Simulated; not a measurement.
# Rh6B2Ho2, PBE: a self-consistent calculation at fixed positions

Program: an electronic-structure code (development build), plane waves with its own PAW datasets. The cell is a known structure type with other elements put in, at an estimated volume. It was generated, and needn't be a real material.

## Input

Lengths are in Å, energies in eV and positions fractional. Keys for the starting density, mixing and convergence are left out.

```yaml
crystal:
  lattice:
    - [4.12837, 4.12837, 0.0]
    - [0.0, 4.12837, 4.12837]
    - [4.12837, 0.0, 4.12837]
  atoms:
    - { symbol: Rh, position: [0.0, 0.5, 0.0], spin: 1.0 }
    - { symbol: Rh, position: [0.5, 0.0, 0.5], spin: 1.0 }
    - { symbol: Rh, position: [0.0, 0.0, 0.5], spin: 1.0 }
    - { symbol: Rh, position: [0.5, 0.5, 0.0], spin: 1.0 }
    - { symbol: Rh, position: [0.0, 0.5, 0.5], spin: -1.0 }
    - { symbol: Rh, position: [0.5, 0.0, 0.0], spin: -1.0 }
    - { symbol: B, position: [0.25, 0.25, 0.25] }
    - { symbol: B, position: [0.75, 0.75, 0.75] }
    - { symbol: Ho, position: [0.0, 0.0, 0.0], spin: -4.0 }
    - { symbol: Ho, position: [0.5, 0.5, 0.5], spin: 4.0 }
kpoints:
  mp_grid: { grid: [4, 4, 4], shift: [0.0, 0.0, 0.0] }
magnetization:
  spin_polarized: true
scf:
  occupations: { method: fermi_dirac }
hamiltonian:
  pseudopotentials: { kind: paw }
  xc: pbe
basis:
  ecutwfc: 420
```

## Result

- Free energy: -61374.7130 eV per cell, -6137.4713 eV per atom (its zero depends on the PAW datasets)
- Energy extrapolated to zero smearing: -61374.6059 eV per cell
- Valence electrons: 150
- k-points at the start of the run: 36 (the crystal's symmetry wasn't imposed)
- Spin: collinear
- Total spin moment of the cell: about 0.0 μB

Electrons near each atom are the smooth valence density's integral over a sphere (radii in Å: Rh 1.40, B 1.15, Ho 1.40). The spheres may overlap, only waves up to 11 Å⁻¹ are summed, and the values aren't ionic charges. The spin moments are the program's own, from other spheres that don't overlap.

| Atom | Electrons | Spin moment, μB |
|---|---|---|
| Rh 1 | 16.57 | 0.00 |
| Rh 2 | 16.57 | 0.00 |
| Rh 3 | 16.57 | 0.00 |
| Rh 4 | 16.57 | 0.00 |
| Rh 5 | 16.57 | 0.00 |
| Rh 6 | 16.57 | 0.00 |
| B 7 | 3.57 | 0.00 |
| B 8 | 3.57 | 0.00 |
| Ho 9 | 19.01 | -3.84 |
| Ho 10 | 19.01 | 3.84 |

Long-wave Fourier components of the smooth valence density, as its integral over the cell times exp(-iG·r), in electrons:

| h k l | d, Å | Re | Im |
|---|---|---|---|
| 0 1 1 | 4.128 | 2.04 | 0.00 |
| 1 0 1 | 4.128 | 2.04 | 0.00 |
| 1 1 0 | 4.128 | 2.04 | 0.00 |
| 0 1 -1 | 2.919 | 8.04 | 0.00 |
| 1 0 -1 | 2.919 | 8.04 | 0.00 |
| 1 1 2 | 2.919 | 8.04 | 0.00 |
| 1 2 1 | 2.919 | 8.04 | 0.00 |
| 1 -1 0 | 2.919 | 8.04 | 0.00 |
| 2 1 1 | 2.919 | 8.04 | 0.00 |
| 0 0 2 | 2.384 | 71.3 | 0.00 |
| 0 2 0 | 2.384 | 71.3 | 0.00 |
| 2 0 0 | 2.384 | 71.3 | 0.00 |
| 2 2 2 | 2.384 | 71.3 | 0.00 |
| 0 2 2 | 2.064 | 62.2 | 0.00 |

This state isn't known to be the ground state. An open f shell has many self-consistent states, and a run often ends in a higher one.
